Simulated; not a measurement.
# N4S4Sr2C4, LDA: a self-consistent calculation at fixed positions

Program: an electronic-structure code (development build), plane waves with its own PAW datasets. The cell is a slab in vacuum. It was generated, and needn't be a real material.

## Input

Lengths are in Å, energies in eV and positions fractional. Keys for the starting density, mixing and convergence are left out.

```yaml
crystal:
  lattice:
    - [5.919538, 0.0, 0.0]
    - [0.094351, -8.207626, 0.0]
    - [0.0, 0.0, 13.411629]
  atoms:
    - { symbol: "N", position: [0.810015, 0.437553, 0.062974] }
    - { symbol: "N", position: [0.93728, 0.031541, 0.110357] }
    - { symbol: "N", position: [0.591813, 0.571629, 0.340614] }
    - { symbol: "N", position: [0.444911, 0.950888, 0.28268] }
    - { symbol: S, position: [0.376508, 0.336408, 0.143889] }
    - { symbol: S, position: [0.935406, 0.153768, 0.304448] }
    - { symbol: S, position: [0.010882, 0.670287, 0.261694] }
    - { symbol: S, position: [0.41949, 0.827659, 0.102821] }
    - { symbol: Sr, position: [0.466625, 0.254804, 0.3577] }
    - { symbol: Sr, position: [0.926588, 0.775197, 0.043874] }
    - { symbol: C, position: [0.603473, 0.397219, 0.098224] }
    - { symbol: C, position: [0.954815, 0.105665, 0.190351] }
    - { symbol: C, position: [0.781664, 0.618024, 0.30086] }
    - { symbol: C, position: [0.463854, 0.897765, 0.204777] }
kpoints:
  mp_grid: { grid: [3, 3, 1], shift: [0.5, 0.5, 0.0] }
magnetization:
  spin_polarized: false
scf:
  occupations: { method: methfessel_paxton, width: 0.133 }
  lower_state_search: "off"
hamiltonian:
  pseudopotentials: { kind: paw }
  xc: lda
basis:
  ecutwfc: 420
```

## Result

- Free energy: -12832.3773 eV per cell, -916.5984 eV per atom (its zero depends on the PAW datasets)
- Energy extrapolated to zero smearing: -12832.3773 eV per cell
- Valence electrons: 80
- k-points at the start of the run: 5
- Spin: not polarised

Electrons near each atom are the smooth valence density's integral over a sphere (radii in Å: N 1.02, S 1.32, Sr 1.40, C 1.06). The spheres may overlap, only waves up to 11 Å⁻¹ are summed, and the values aren't ionic charges.

| Atom | Electrons |
|---|---|
| N 1 | 4.85 |
| N 2 | 5.17 |
| N 3 | 4.98 |
| N 4 | 5.36 |
| S 5 | 5.75 |
| S 6 | 5.74 |
| S 7 | 5.84 |
| S 8 | 5.94 |
| Sr 9 | 7.96 |
| Sr 10 | 8.04 |
| C 11 | 4.36 |
| C 12 | 4.65 |
| C 13 | 4.59 |
| C 14 | 5.21 |

Long-wave Fourier components of the smooth valence density, as the integral over the cell of the density times exp(-iG·r), in electrons:

| h k l | d, Å | Re | Im |
|---|---|---|---|
| 0 0 1 | 13.412 | 18.3 | -56.8 |
| 0 1 0 | 8.208 | 1.79 | 1.40 |
| 0 1 1 | 7.001 | 0.81 | 4.77 |
| 0 1 -1 | 7.001 | 3.33 | 10.9 |
| 0 0 2 | 6.706 | -13.1 | -9.65 |
| 1 0 0 | 5.919 | -3.46 | 10.3 |
| 1 0 1 | 5.415 | 14.1 | 9.92 |
| 1 0 -1 | 5.415 | 4.37 | -0.71 |
| 0 1 2 | 5.193 | -0.07 | -2.00 |
| 0 1 -2 | 5.193 | -9.84 | 7.39 |
| 1 1 0 | 4.827 | 2.29 | -0.74 |
| 1 -1 0 | 4.775 | 6.59 | -13.7 |
| 1 1 1 | 4.542 | 1.12 | -0.50 |
| 1 1 -1 | 4.542 | 6.01 | 1.16 |

This state isn't known to be the ground state.
